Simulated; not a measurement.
# ErFe2Ge2, a composed functional: a self-consistent calculation at fixed positions

Program: an electronic-structure code (development build), plane waves with its own PAW datasets. The cell is a known structure type with other elements put in, at an estimated volume. It was generated, and needn't be a real material.

## Input

Lengths are in Å, energies in eV and positions fractional. Keys for the starting density, mixing and convergence are left out.

```yaml
crystal:
  lattice:
    - [0.0, 3.659725, 0.0]
    - [3.659725, 0.0, 0.0]
    - [1.829863, 1.829863, -5.679825]
  atoms:
    - { symbol: Er, position: [0.0, 0.0, 0.0] }
    - { symbol: Fe, position: [0.25, 0.75, 0.5] }
    - { symbol: Fe, position: [0.75, 0.25, 0.5] }
    - { symbol: Ge, position: [0.3625, 0.3625, 0.275] }
    - { symbol: Ge, position: [0.6375, 0.6375, 0.725] }
kpoints:
  mp_grid: { grid: [5, 5, 3], shift: [0.0, 0.0, 0.0] }
magnetization:
  spin_polarized: false
scf:
  occupations: { method: fermi_dirac }
  lower_state_search: "off"
hamiltonian:
  pseudopotentials: { kind: paw }
  xc:
    exchange: { pbe: { weight: 1.0, kappa: 1.185, mu: 0.1968 } }
    correlation: pbe
basis:
  ecutwfc: 420
```

## Result

- Free energy: -29587.7210 eV per cell, -5917.5442 eV per atom (its zero depends on the PAW datasets)
- Energy extrapolated to zero smearing: -29587.3691 eV per cell
- Valence electrons: 82
- k-points at the start of the run: 24
- Spin: not polarised

Electrons near each atom are the smooth valence density's integral over a sphere (radii in Å: Er 1.40, Fe 1.40, Ge 1.40). The spheres may overlap, only waves up to 11 Å⁻¹ are summed, and the values aren't ionic charges.

| Atom | Electrons |
|---|---|
| Er 1 | 20.07 |
| Fe 2 | 16.46 |
| Fe 3 | 16.46 |
| Ge 4 | 13.71 |
| Ge 5 | 13.71 |

Long-wave Fourier components of the smooth valence density, as its integral over the cell times exp(-iG·r), in electrons:

| h k l | d, Å | Re | Im |
|---|---|---|---|
| 0 0 1 | 5.680 | -13.7 | 0.00 |
| 0 1 0 | 3.483 | 2.28 | 0.00 |
| 0 1 1 | 3.483 | 2.28 | 0.00 |
| 1 0 0 | 3.483 | 2.28 | 0.00 |
| 1 0 1 | 3.483 | 2.28 | 0.00 |
| 0 0 2 | 2.840 | 18.3 | 0.00 |
| 0 1 2 | 2.631 | 28.5 | 0.00 |
| 1 0 2 | 2.631 | 28.5 | 0.00 |
| 0 1 -1 | 2.631 | 28.5 | 0.00 |
| 1 0 -1 | 2.631 | 28.5 | 0.00 |
| 1 1 1 | 2.588 | 9.94 | 0.00 |
| 1 -1 0 | 2.588 | 9.94 | 0.00 |
| 1 1 0 | 2.355 | 28.9 | 0.00 |
| 1 1 2 | 2.355 | 28.9 | 0.00 |

This state isn't known to be the ground state.
